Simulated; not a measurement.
# Pb2Ti2O6, r2SCAN +U: a self-consistent calculation at fixed positions

Program: an electronic-structure code (development build), plane waves with its own PAW datasets. The cell matches entry 2107524 of the Crystallography Open Database, at 1.011 times its volume per atom.

## Input

Lengths are in Å, energies in eV and positions fractional. Keys for the starting density, mixing and convergence are left out.

```yaml
crystal:
  lattice:
    - [3.93599155, 0.0, 0.0]
    - [0.0, 3.93599155, 0.0]
    - [0.0, 0.0, 8.23616095]
  atoms:
    - { symbol: Pb, position: [0.0, 0.0, 0.0] }
    - { symbol: Pb, position: [0.0, 0.0, 0.5] }
    - { symbol: Ti, position: [0.5, 0.5, 0.26625] }
    - { symbol: Ti, position: [0.5, 0.5, 0.76625] }
    - { symbol: O, position: [0.5, 0.5, 0.048] }
    - { symbol: O, position: [0.5, 0.5, 0.548] }
    - { symbol: O, position: [0.5, 0.0, 0.298] }
    - { symbol: O, position: [0.5, 0.0, 0.798] }
    - { symbol: O, position: [0.0, 0.5, 0.298] }
    - { symbol: O, position: [0.0, 0.5, 0.798] }
kpoints:
  mp_grid: { grid: [5, 5, 3], shift: [0.5, 0.5, 0.5] }
magnetization:
  spin_polarized: true
scf:
  occupations: { method: fermi_dirac }
hamiltonian:
  pseudopotentials: { kind: paw }
  xc: r2scan
  hubbard:
    projectors: all-electron-ortho-atomic
    sites: [{ species: Ti, l: d, u_eff: 2.32 }]
basis:
  ecutwfc: 500
```

## Result

- Free energy: -32267.7996 eV per cell, -3226.7800 eV per atom (its zero depends on the PAW datasets)
- Energy extrapolated to zero smearing: -32267.7996 eV per cell
- Valence electrons: 88
- k-points at the start of the run: 12
- Spin: collinear, with every site's spin moment under 0.01 μB

Electrons near each atom are the smooth valence density's integral over a sphere (radii in Å: Pb 1.40, Ti 1.40, O 0.95). The spheres may overlap, only waves up to 11 Å⁻¹ are summed, and the values aren't ionic charges.

| Atom | Electrons |
|---|---|
| Pb 1 | 11.79 |
| Pb 2 | 11.79 |
| Ti 3 | 11.81 |
| Ti 4 | 11.81 |
| O 5 | 5.73 |
| O 6 | 5.73 |
| O 7 | 5.74 |
| O 8 | 5.74 |
| O 9 | 5.74 |
| O 10 | 5.74 |

Long-wave Fourier components of the smooth valence density, as its integral over the cell times exp(-iG·r), in electrons:

| h k l | d, Å | Re | Im |
|---|---|---|---|
| 0 0 2 | 4.118 | -6.46 | 9.33 |
| 0 1 0 | 3.936 | -8.59 | 0.00 |
| 1 0 0 | 3.936 | -8.59 | 0.00 |
| 0 1 2 | 2.845 | 20.2 | 2.20 |
| 0 1 -2 | 2.845 | 20.2 | -2.20 |
| 1 0 2 | 2.845 | 20.2 | 2.20 |
| 1 0 -2 | 2.845 | 20.2 | -2.20 |
| 1 1 0 | 2.783 | 18.5 | 0.00 |
| 1 -1 0 | 2.783 | 18.5 | 0.00 |
| 1 1 2 | 2.306 | 17.9 | -10.2 |
| 1 1 -2 | 2.306 | 17.9 | 10.2 |
| 1 -1 2 | 2.306 | 17.9 | -10.2 |
| 1 -1 -2 | 2.306 | 17.9 | 10.2 |
| 0 0 4 | 2.059 | 24.8 | -21.8 |

This state isn't known to be the ground state.
